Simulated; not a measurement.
# SrC2H6, a composed functional: a self-consistent calculation at fixed positions

Program: an electronic-structure code (development build), plane waves with its own PAW datasets. The system is an isolated atom, molecule or cluster in a periodic box.

## Input

Lengths are in Å, energies in eV and positions fractional. Keys for the starting density, mixing and convergence are left out.

```yaml
crystal:
  lattice:
    - [10.227575, 0.0, 0.0]
    - [0.0, 10.904596, 0.0]
    - [0.0, 0.0, 13.151605]
  atoms:
    - { symbol: Sr, position: [0.481648705, 0.51339029, 0.501832485] }
    - { symbol: C, position: [0.434482552, 0.424436166, 0.321342169] }
    - { symbol: H, position: [0.517493635, 0.437466168, 0.274646079] }
    - { symbol: H, position: [0.406960451, 0.33123985, 0.32806624] }
    - { symbol: H, position: [0.35316648, 0.476676277, 0.287557163] }
    - { symbol: C, position: [0.544896409, 0.591398171, 0.661971875] }
    - { symbol: H, position: [0.64683352, 0.619310438, 0.672103733] }
    - { symbol: H, position: [0.488264277, 0.66876015, 0.68231357] }
    - { symbol: H, position: [0.53030169, 0.520320675, 0.725353921] }
kpoints:
  mp_grid: { grid: [1, 1, 1], shift: [0.0, 0.0, 0.0] }
magnetization:
  spin_polarized: false
scf:
  occupations: { method: fermi_dirac, width: 0.0181 }
  lower_state_search: "off"
hamiltonian:
  pseudopotentials: { kind: paw }
  xc: { exchange: r2scan, correlation: pbe }
basis:
  ecutwfc: 500
```

## Result

- Free energy: -4153.4762 eV per cell, -461.4974 eV per atom (its zero depends on the PAW datasets)
- Energy extrapolated to zero smearing: -4153.4762 eV per cell
- Valence electrons: 24
- k-points at the start of the run: 1
- Spin: not polarised

Electrons near each atom are the smooth valence density's integral over a sphere (radii in Å: Sr 1.40, C 1.06, H 0.66). The spheres may overlap, only waves up to 11 Å⁻¹ are summed, and the values aren't ionic charges.

| Atom | Electrons |
|---|---|
| Sr 1 | 8.07 |
| C 2 | 4.46 |
| H 3 | 0.92 |
| H 4 | 0.92 |
| H 5 | 0.86 |
| C 6 | 4.45 |
| H 7 | 0.87 |
| H 8 | 0.92 |
| H 9 | 0.81 |

Long-wave Fourier components of the smooth valence density, as its integral over the cell times exp(-iG·r), in electrons:

| h k l | d, Å | Re | Im |
|---|---|---|---|
| 0 0 1 | 13.152 | -14.7 | -0.23 |
| 0 1 0 | 10.905 | -20.4 | 1.33 |
| 1 0 0 | 10.228 | -21.3 | -1.80 |
| 0 1 1 | 8.394 | 6.54 | -0.69 |
| 0 1 -1 | 8.394 | 19.2 | -1.75 |
| 1 0 1 | 8.074 | 8.95 | 0.96 |
| 1 0 -1 | 8.074 | 17.7 | 1.21 |
| 1 1 0 | 7.460 | 15.9 | 0.36 |
| 1 -1 0 | 7.460 | 20.5 | 2.91 |
| 0 0 2 | 6.576 | -0.68 | -0.84 |
| 1 1 1 | 6.489 | -1.77 | 0.14 |
| 1 1 -1 | 6.489 | -19.7 | 0.11 |
| 1 -1 1 | 6.489 | -14.7 | -2.52 |
| 1 -1 -1 | 6.489 | -10.8 | -1.78 |

This state isn't known to be the ground state.
